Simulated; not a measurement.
# PtSn2, HSE06: a self-consistent calculation at fixed positions

Program: an electronic-structure code (development build), plane waves with its own PAW datasets. The cell is strained, with displaced atoms. It was generated, and needn't be a real material.

## Input

Lengths are in Å, energies in eV and positions fractional. Keys for the starting density, mixing and convergence are left out.

```yaml
crystal:
  lattice:
    - [0.043806, 3.183525, 3.301287]
    - [3.203374, 0.099091, 3.246002]
    - [3.278343, 3.203209, 0.024122]
  atoms:
    - { symbol: Pt, position: [0.019556, 0.9848, 0.033461] }
    - { symbol: Sn, position: [0.261222, 0.211433, 0.279314] }
    - { symbol: Sn, position: [0.750096, 0.752025, 0.781118] }
kpoints:
  mp_grid: { grid: [3, 3, 3], shift: [0, 0, 0] }
magnetization:
  spin_polarized: false
scf:
  occupations: { method: fermi_dirac }
hamiltonian:
  pseudopotentials: { kind: paw }
  xc: hse06
basis:
  ecutwfc: 420
```

## Result

The hybrid ran on the mesh above. Its free energy and density were then corrected to a 5×5×5 mesh, by adding the change that a PBE run showed between the two meshes.

- Free energy: -24583.3128 eV per cell, -8194.4376 eV per atom (its zero depends on the PAW datasets)
- Valence electrons: 46
- k-points at the start of the run: 14
- Spin: not polarised

Electrons near each atom are the smooth valence density's integral over a sphere (radii in Å: Pt 1.40, Sn 1.40). The spheres may overlap, only waves up to 11 Å⁻¹ are summed, and the values aren't ionic charges.

| Atom | Electrons |
|---|---|
| Pt 1 | 17.20 |
| Sn 2 | 12.29 |
| Sn 3 | 12.29 |

Long-wave Fourier components of the smooth valence density, as its integral over the cell times exp(-iG·r), in electrons:

| h k l | d, Å | Re | Im |
|---|---|---|---|
| 1 1 1 | 3.768 | 10.8 | -2.88 |
| 0 0 1 | 3.730 | 12.8 | -2.73 |
| 1 0 0 | 3.698 | 12.1 | -1.57 |
| 0 1 0 | 3.614 | 15.0 | 1.48 |
| 1 1 0 | 3.261 | -5.57 | -1.69 |
| 0 1 1 | 3.217 | -5.53 | -0.04 |
| 1 0 1 | 3.142 | -5.77 | 0.07 |
| 1 0 -1 | 2.302 | 20.1 | 2.59 |
| 2 1 1 | 2.291 | 19.5 | -4.58 |
| 1 1 2 | 2.291 | 18.8 | -7.05 |
| 1 2 1 | 2.278 | 19.7 | -1.06 |
| 0 1 -1 | 2.235 | 18.6 | 5.86 |
| 1 -1 0 | 2.207 | 18.8 | -3.36 |
| 2 2 1 | 1.972 | 7.82 | -1.67 |

This state isn't known to be the ground state.
